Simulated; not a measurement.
# Ni2F4, PBEsol +U: a self-consistent calculation at fixed positions

Program: an electronic-structure code (development build), plane waves with its own PAW datasets. The cell is a known structure type with other elements put in, at an estimated volume. It was generated, and needn't be a real material.

## Input

Lengths are in Å, energies in eV and positions fractional. Keys for the starting density, mixing and convergence are left out.

```yaml
crystal:
  lattice:
    - [4.76131079, 0.0, 0.0]
    - [0.0, 4.76131079, 0.0]
    - [0.0, 0.0, 3.12985563]
  atoms:
    - { symbol: Ni, position: [0.0, 0.0, 0.0], spin: 2.0 }
    - { symbol: Ni, position: [0.5, 0.5, 0.5], spin: -2.0 }
    - { symbol: F, position: [0.304, 0.304, 0.0] }
    - { symbol: F, position: [0.696, 0.696, 0.0] }
    - { symbol: F, position: [0.804, 0.196, 0.5] }
    - { symbol: F, position: [0.196, 0.804, 0.5] }
kpoints:
  mp_grid: { grid: [4, 4, 6], shift: [0.5, 0.5, 0.0] }
magnetization:
  spin_polarized: true
scf:
  occupations: { method: fermi_dirac, width: 0.0183 }
hamiltonian:
  pseudopotentials: { kind: paw }
  xc: pbesol
  hubbard:
    projectors: all-electron-ortho-atomic
    sites: [{ species: Ni, l: d, u_eff: 4.67 }]
basis:
  ecutwfc: 420
```

## Result

- Free energy: -14808.9671 eV per cell, -2468.1612 eV per atom (its zero depends on the PAW datasets)
- Energy extrapolated to zero smearing: -14808.9671 eV per cell
- Valence electrons: 64
- k-points at the start of the run: 24
- Spin: collinear
- Total spin moment of the cell: about 0.0 μB

Electrons near each atom are the smooth valence density's integral over a sphere (radii in Å: Ni 1.38, F 0.96). The spheres may overlap, only waves up to 11 Å⁻¹ are summed, and the values aren't ionic charges. The spin moments are the program's own, from other spheres that don't overlap.

| Atom | Electrons | Spin moment, μB |
|---|---|---|
| Ni 1 | 17.39 | 1.73 |
| Ni 2 | 17.39 | -1.73 |
| F 3 | 6.71 | -0.03 |
| F 4 | 6.71 | -0.03 |
| F 5 | 6.71 | 0.03 |
| F 6 | 6.71 | 0.03 |

Long-wave Fourier components of the smooth valence density, as its integral over the cell times exp(-iG·r), in electrons:

| h k l | d, Å | Re | Im |
|---|---|---|---|
| 1 1 0 | 3.367 | 30.5 | 0.00 |
| 1 -1 0 | 3.367 | 30.5 | 0.00 |
| 0 1 1 | 2.615 | 18.3 | 0.00 |
| 0 1 -1 | 2.615 | 18.3 | 0.00 |
| 1 0 1 | 2.615 | 18.3 | 0.00 |
| 1 0 -1 | 2.615 | 18.3 | 0.00 |
| 0 2 0 | 2.381 | 9.18 | 0.00 |
| 2 0 0 | 2.381 | 9.18 | 0.00 |
| 1 1 1 | 2.292 | -16.1 | 0.00 |
| 1 1 -1 | 2.292 | -16.1 | 0.00 |
| 1 -1 1 | 2.292 | 16.1 | 0.00 |
| 1 -1 -1 | 2.292 | 16.1 | 0.00 |
| 1 2 0 | 2.129 | 10.0 | 0.00 |
| 1 -2 0 | 2.129 | -10.0 | 0.00 |

This state isn't known to be the ground state.
